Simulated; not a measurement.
# Cd3SbSe4, r2SCAN: a self-consistent calculation at fixed positions

Program: an electronic-structure code (development build), plane waves with its own PAW datasets. The cell is a known structure type with other elements put in, at an estimated volume, with no exact symmetry. It was generated, and needn't be a real material.

## Input

Lengths are in Å, energies in eV and positions fractional. Keys for the starting density, mixing and convergence are left out.

```yaml
crystal:
  lattice:
    - [0.08517644, 6.1510634, -0.01846026]
    - [6.09968306, 0.08517644, -0.03125434]
    - [3.12356887, 3.13651217, -5.95873605]
  atoms:
    - { symbol: Cd, position: [0.466334, 0.523784, 0.964241] }
    - { symbol: Sb, position: [0.016129, 0.00465, 0.977879] }
    - { symbol: Se, position: [0.664675, 0.659336, 0.230072] }
    - { symbol: Se, position: [0.347874, 0.826036, 0.786583] }
    - { symbol: Se, position: [0.130155, 0.134372, 0.276207] }
    - { symbol: Se, position: [0.883035, 0.3928, 0.790274] }
    - { symbol: Cd, position: [0.701456, 0.274068, 0.486754] }
    - { symbol: Cd, position: [0.224735, 0.699954, 0.533223] }
kpoints:
  mp_grid: { grid: [4, 4, 3], shift: [0.5, 0.0, 0.5] }
magnetization:
  spin_polarized: false
scf:
  occupations: { method: fermi_dirac }
  lower_state_search: "off"
hamiltonian:
  pseudopotentials: { kind: paw }
  xc: r2scan
basis:
  ecutwfc: 500
```

## Result

- Free energy: -53215.1719 eV per cell, -6651.8965 eV per atom (its zero depends on the PAW datasets)
- Energy extrapolated to zero smearing: -53215.1170 eV per cell
- Valence electrons: 139
- k-points at the start of the run: 24
- Spin: not polarised

Electrons near each atom are the smooth valence density's integral over a sphere (radii in Å: Cd 1.40, Sb 1.40, Se 1.40). The spheres may overlap, only waves up to 11 Å⁻¹ are summed, and the values aren't ionic charges.

| Atom | Electrons |
|---|---|
| Cd 1 | 19.16 |
| Sb 2 | 13.22 |
| Se 3 | 15.23 |
| Se 4 | 15.66 |
| Se 5 | 15.04 |
| Se 6 | 15.32 |
| Cd 7 | 18.69 |
| Cd 8 | 18.84 |

Long-wave Fourier components of the smooth valence density, as its integral over the cell times exp(-iG·r), in electrons:

| h k l | d, Å | Re | Im |
|---|---|---|---|
| 0 0 1 | 5.934 | 1.10 | 7.36 |
| 1 0 1 | 5.473 | 6.17 | -2.85 |
| 1 0 0 | 5.447 | -2.34 | -5.74 |
| 0 1 1 | 5.446 | -8.17 | -2.13 |
| 0 1 0 | 5.401 | -15.6 | 6.54 |
| 1 1 1 | 4.391 | -5.01 | 2.27 |
| 1 -1 0 | 4.271 | -3.98 | 1.17 |
| 1 1 2 | 3.549 | 66.3 | 58.4 |
| 1 1 0 | 3.510 | 49.2 | -36.7 |
| 1 -1 -1 | 3.471 | 47.2 | 52.7 |
| 1 -1 1 | 3.461 | 41.0 | -35.4 |
| 1 0 2 | 3.336 | -9.71 | -2.96 |
| 0 1 2 | 3.334 | 3.34 | -4.13 |
| 1 0 -1 | 3.318 | -11.6 | -0.18 |

This state isn't known to be the ground state.
